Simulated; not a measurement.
# Au2CaSb2, a composed functional: a self-consistent calculation at fixed positions

Program: an electronic-structure code (development build), plane waves with its own PAW datasets. The cell is a known structure type with other elements put in, at an estimated volume. It was generated, and needn't be a real material.

## Input

Lengths are in Å, energies in eV and positions fractional. Keys for the starting density, mixing and convergence are left out.

```yaml
crystal:
  lattice:
    - [4.489433, 0.0, 0.0]
    - [-2.244717, 3.887964, 0.0]
    - [0.0, 0.0, 7.545402]
  atoms:
    - { symbol: Au, position: [0.3333, 0.6667, 0.6307] }
    - { symbol: Au, position: [0.6667, 0.3333, 0.3693] }
    - { symbol: Ca, position: [0.0, 0.0, 0.0] }
    - { symbol: Sb, position: [0.3333, 0.6667, 0.2571] }
    - { symbol: Sb, position: [0.6667, 0.3333, 0.7429] }
kpoints:
  mp_grid: { grid: [3, 3, 2], shift: [0, 0, 0] }
magnetization:
  spin_polarized: false
scf:
  occupations: { method: fermi_dirac }
hamiltonian:
  pseudopotentials: { kind: paw }
  xc:
    exchange: pbe
    correlation: pbe
    exx: { coeff: 0.279, omega: 0.117 }
basis:
  ecutwfc: 420
```

## Result

The hybrid ran on the mesh above. Its free energy and density were then corrected to a 5×5×3 mesh, by adding the change that a PBE run showed between the two meshes.

- Free energy: -41103.2835 eV per cell, -8220.6567 eV per atom (its zero depends on the PAW datasets)
- Valence electrons: 78
- k-points at the start of the run: 8
- Spin: not polarised

Electrons near each atom are the smooth valence density's integral over a sphere (radii in Å: Au 1.40, Ca 1.40, Sb 1.40). The spheres may overlap, only waves up to 11 Å⁻¹ are summed, and the values aren't ionic charges.

| Atom | Electrons |
|---|---|
| Au 1 | 17.88 |
| Au 2 | 17.88 |
| Ca 3 | 8.34 |
| Sb 4 | 13.18 |
| Sb 5 | 13.18 |

Long-wave Fourier components of the smooth valence density, as its integral over the cell times exp(-iG·r), in electrons:

| h k l | d, Å | Re | Im |
|---|---|---|---|
| 0 0 1 | 7.545 | -16.3 | 0.00 |
| 0 1 0 | 3.888 | -18.1 | 0.00 |
| 1 0 0 | 3.888 | -18.1 | 0.00 |
| 1 -1 0 | 3.888 | -18.1 | 0.00 |
| 0 0 2 | 3.773 | -16.3 | 0.00 |
| 0 1 1 | 3.456 | 15.8 | 0.00 |
| 0 1 -1 | 3.456 | 15.0 | 0.00 |
| 1 0 1 | 3.456 | 15.0 | 0.00 |
| 1 0 -1 | 3.456 | 15.8 | 0.00 |
| 1 -1 1 | 3.456 | 15.8 | 0.00 |
| 1 -1 -1 | 3.456 | 15.0 | 0.00 |
| 0 1 2 | 2.708 | 31.1 | 0.00 |
| 0 1 -2 | 2.708 | -3.19 | 0.00 |
| 1 0 2 | 2.708 | -3.19 | 0.00 |

This state isn't known to be the ground state.
